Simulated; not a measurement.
# S2Au4, PBE: a self-consistent calculation at fixed positions

Program: an electronic-structure code (development build), plane waves with its own PAW datasets. The cell is strained, with displaced atoms. It was generated, and needn't be a real material.

## Input

Lengths are in Å, energies in eV and positions fractional. Keys for the starting density, mixing and convergence are left out.

```yaml
crystal:
  lattice:
    - [5.044378, -0.005486, -0.051936]
    - [-0.005486, 4.957197, 0.096998]
    - [-0.051936, 0.096998, 5.109295]
  atoms:
    - { symbol: S, position: [0.99592, 0.987775, 0.001491] }
    - { symbol: S, position: [0.516007, 0.487417, 0.500081] }
    - { symbol: Au, position: [0.250697, 0.247128, 0.250265] }
    - { symbol: Au, position: [0.262118, 0.754475, 0.756687] }
    - { symbol: Au, position: [0.746991, 0.746172, 0.24456] }
    - { symbol: Au, position: [0.762664, 0.249796, 0.761404] }
kpoints:
  mp_grid: { grid: [4, 4, 4], shift: [0.5, 0.5, 0.5] }
magnetization:
  spin_polarized: false
scf:
  occupations: { method: methfessel_paxton, width: 0.025 }
  lower_state_search: "off"
hamiltonian:
  pseudopotentials: { kind: paw }
  xc: pbe
basis:
  ecutwfc: 420
```

## Result

- Free energy: -54400.5667 eV per cell, -9066.7611 eV per atom (its zero depends on the PAW datasets)
- Energy extrapolated to zero smearing: -54400.5667 eV per cell
- Valence electrons: 88
- k-points at the start of the run: 32
- Spin: not polarised

Electrons near each atom are the smooth valence density's integral over a sphere (radii in Å: S 1.32, Au 1.40). The spheres may overlap, only waves up to 11 Å⁻¹ are summed, and the values aren't ionic charges.

| Atom | Electrons |
|---|---|
| S 1 | 6.39 |
| S 2 | 6.22 |
| Au 3 | 18.07 |
| Au 4 | 18.00 |
| Au 5 | 18.24 |
| Au 6 | 18.29 |

Long-wave Fourier components of the smooth valence density, as the integral over the cell of the density times exp(-iG·r), in electrons:

| h k l | d, Å | Re | Im |
|---|---|---|---|
| 0 0 1 | 5.106 | 2.31 | -0.09 |
| 1 0 0 | 5.044 | -0.29 | 0.52 |
| 0 1 0 | 4.955 | 0.37 | -0.01 |
| 0 1 1 | 3.626 | 6.56 | 1.06 |
| 1 0 -1 | 3.625 | 6.59 | 0.30 |
| 1 0 1 | 3.552 | 6.47 | 0.95 |
| 1 -1 0 | 3.537 | 6.41 | 0.60 |
| 1 1 0 | 3.532 | 6.29 | -2.89 |
| 0 1 -1 | 3.489 | 6.33 | 0.14 |
| 1 -1 -1 | 2.966 | 0.92 | 46.7 |
| 1 1 1 | 2.922 | 2.34 | 45.8 |
| 1 1 -1 | 2.887 | -0.50 | -44.9 |
| 1 -1 1 | 2.852 | -2.64 | -44.3 |
| 0 0 2 | 2.553 | -35.9 | 1.58 |

This state isn't known to be the ground state.
